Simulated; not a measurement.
# Pb2Sb2O4Cl2, r2SCAN: a self-consistent calculation at fixed positions

Program: an electronic-structure code (development build), plane waves with its own PAW datasets. The cell is a slab in vacuum. It was generated, and needn't be a real material.

## Input

Lengths are in Å, energies in eV and positions fractional. Keys for the starting density, mixing and convergence are left out.

```yaml
crystal:
  lattice:
    - [5.571643, 0.0, 0.0]
    - [0.099531, 6.665746, 0.0]
    - [0.0, 0.0, 20.8621072]
  atoms:
    - { symbol: Pb, position: [0.74977, 0.812998, 0.40743727] }
    - { symbol: Pb, position: [0.23374, 0.490061, 0.59256273] }
    - { symbol: Sb, position: [0.776622, 0.316864, 0.48475924] }
    - { symbol: Sb, position: [0.233916, 0.027585, 0.51883537] }
    - { symbol: O, position: [0.989547, 0.227838, 0.55236503] }
    - { symbol: O, position: [0.500514, 0.07046, 0.44108444] }
    - { symbol: O, position: [0.012721, 0.09277, 0.44852509] }
    - { symbol: O, position: [0.493659, 0.218674, 0.56069075] }
    - { symbol: Cl, position: [0.763062, 0.737604, 0.57459727] }
    - { symbol: Cl, position: [0.278794, 0.593408, 0.43206634] }
kpoints:
  mp_grid: { grid: [3, 3, 1], shift: [0.5, 0.0, 0.0] }
magnetization:
  spin_polarized: false
scf:
  occupations: { method: fermi_dirac, width: 0.1037 }
  lower_state_search: "off"
hamiltonian:
  pseudopotentials: { kind: paw }
  xc: r2scan
efield:
  axis: 3
  dipole_correction: true
basis:
  ecutwfc: 500
```

## Result

- Free energy: -41281.6764 eV per cell, -4128.1676 eV per atom (its zero depends on the PAW datasets)
- Energy extrapolated to zero smearing: -41281.6764 eV per cell
- Valence electrons: 96
- k-points at the start of the run: 5
- Spin: not polarised

Electrons near each atom are the smooth valence density's integral over a sphere (radii in Å: Pb 1.40, Sb 1.40, O 0.95, Cl 1.28). The spheres may overlap, only waves up to 11 Å⁻¹ are summed, and the values aren't ionic charges.

| Atom | Electrons |
|---|---|
| Pb 1 | 11.75 |
| Pb 2 | 11.75 |
| Sb 3 | 13.09 |
| Sb 4 | 13.30 |
| O 5 | 5.81 |
| O 6 | 5.57 |
| O 7 | 5.74 |
| O 8 | 5.60 |
| Cl 9 | 6.16 |
| Cl 10 | 6.17 |

Long-wave Fourier components of the smooth valence density, as its integral over the cell times exp(-iG·r), in electrons:

| h k l | d, Å | Re | Im |
|---|---|---|---|
| 0 0 1 | 20.862 | -87.3 | 0.69 |
| 0 0 2 | 10.431 | 64.3 | -1.11 |
| 0 0 3 | 6.954 | -34.9 | 1.14 |
| 0 1 0 | 6.666 | 6.65 | -11.2 |
| 0 1 1 | 6.349 | -1.54 | 5.15 |
| 0 1 -1 | 6.349 | -13.5 | 20.3 |
| 0 1 2 | 5.617 | -0.15 | -4.28 |
| 0 1 -2 | 5.617 | 19.4 | -28.2 |
| 1 0 0 | 5.571 | 3.67 | -0.30 |
| 1 0 1 | 5.382 | 5.55 | 1.54 |
| 1 0 -1 | 5.382 | -12.9 | -0.80 |
| 0 0 4 | 5.215 | 7.82 | -0.81 |
| 1 0 2 | 4.914 | -11.4 | -2.48 |
| 1 0 -2 | 4.914 | 18.8 | 1.44 |

This state isn't known to be the ground state.
